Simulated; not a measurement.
# Ni2S2TlAs, r2SCAN: a self-consistent calculation at fixed positions

Program: an electronic-structure code (development build), plane waves with its own PAW datasets. The cell is a crystal's, with a point defect. It was generated, and needn't be a real material.

## Input

Lengths are in Å, energies in eV and positions fractional. Keys for the starting density, mixing and convergence are left out.

```yaml
crystal:
  lattice:
    - [-0.006305, 3.986388, -0.006205]
    - [3.977308, -0.006305, -0.013894]
    - [2.008897, 2.000489, -6.561605]
  atoms:
    - { symbol: Ni, position: [0.719537, 0.244065, 0.488253] }
    - { symbol: Ni, position: [0.261754, 0.773518, 0.46248] }
    - { symbol: S, position: [0.439164, 0.396252, 0.250732] }
    - { symbol: S, position: [0.700581, 0.618401, 0.716751] }
    - { symbol: Tl, position: [0.991768, 0.951098, 0.999986] }
    - { symbol: As, position: [0.629449, 0.544552, 0.977962] }
kpoints:
  mp_grid: { grid: [5, 5, 3], shift: [0.5, 0.0, 0.0] }
magnetization:
  spin_polarized: false
scf:
  occupations: { method: fermi_dirac }
  lower_state_search: "off"
hamiltonian:
  pseudopotentials: { kind: paw }
  xc: r2scan
total_charge: 1
basis:
  ecutwfc: 500
```

## Result

- Free energy: -29827.6929 eV per cell, -4971.2822 eV per atom (its zero depends on the PAW datasets)
- Energy extrapolated to zero smearing: -29827.6242 eV per cell
- Valence electrons: 75
- k-points at the start of the run: 38
- Spin: not polarised

Electrons near each atom are the smooth valence density's integral over a sphere (radii in Å: Ni 1.38, S 1.32, Tl 1.40, As 1.40). The spheres may overlap, only waves up to 11 Å⁻¹ are summed, and the values aren't ionic charges.

| Atom | Electrons |
|---|---|
| Ni 1 | 17.30 |
| Ni 2 | 17.25 |
| S 3 | 6.10 |
| S 4 | 6.22 |
| Tl 5 | 11.48 |
| As 6 | 16.01 |

Long-wave Fourier components of the smooth valence density, as its integral over the cell times exp(-iG·r), in electrons:

| h k l | d, Å | Re | Im |
|---|---|---|---|
| 0 0 1 | 6.551 | -9.67 | -3.41 |
| 1 0 1 | 3.817 | -3.23 | 9.45 |
| 0 1 1 | 3.813 | -7.49 | 3.93 |
| 1 0 0 | 3.810 | -7.64 | 10.5 |
| 0 1 0 | 3.798 | -5.49 | 5.82 |
| 0 0 2 | 3.276 | 38.6 | 10.2 |
| 0 1 2 | 2.951 | -0.90 | 2.32 |
| 1 0 2 | 2.949 | 2.91 | 4.78 |
| 1 0 -1 | 2.940 | 10.1 | 5.87 |
| 0 1 -1 | 2.930 | -3.64 | 6.53 |
| 1 -1 0 | 2.820 | -7.48 | -11.3 |
| 1 1 1 | 2.811 | -10.1 | -11.5 |
| 1 -1 -1 | 2.593 | 37.0 | -7.73 |
| 1 1 2 | 2.590 | 34.6 | 3.46 |

This state isn't known to be the ground state.
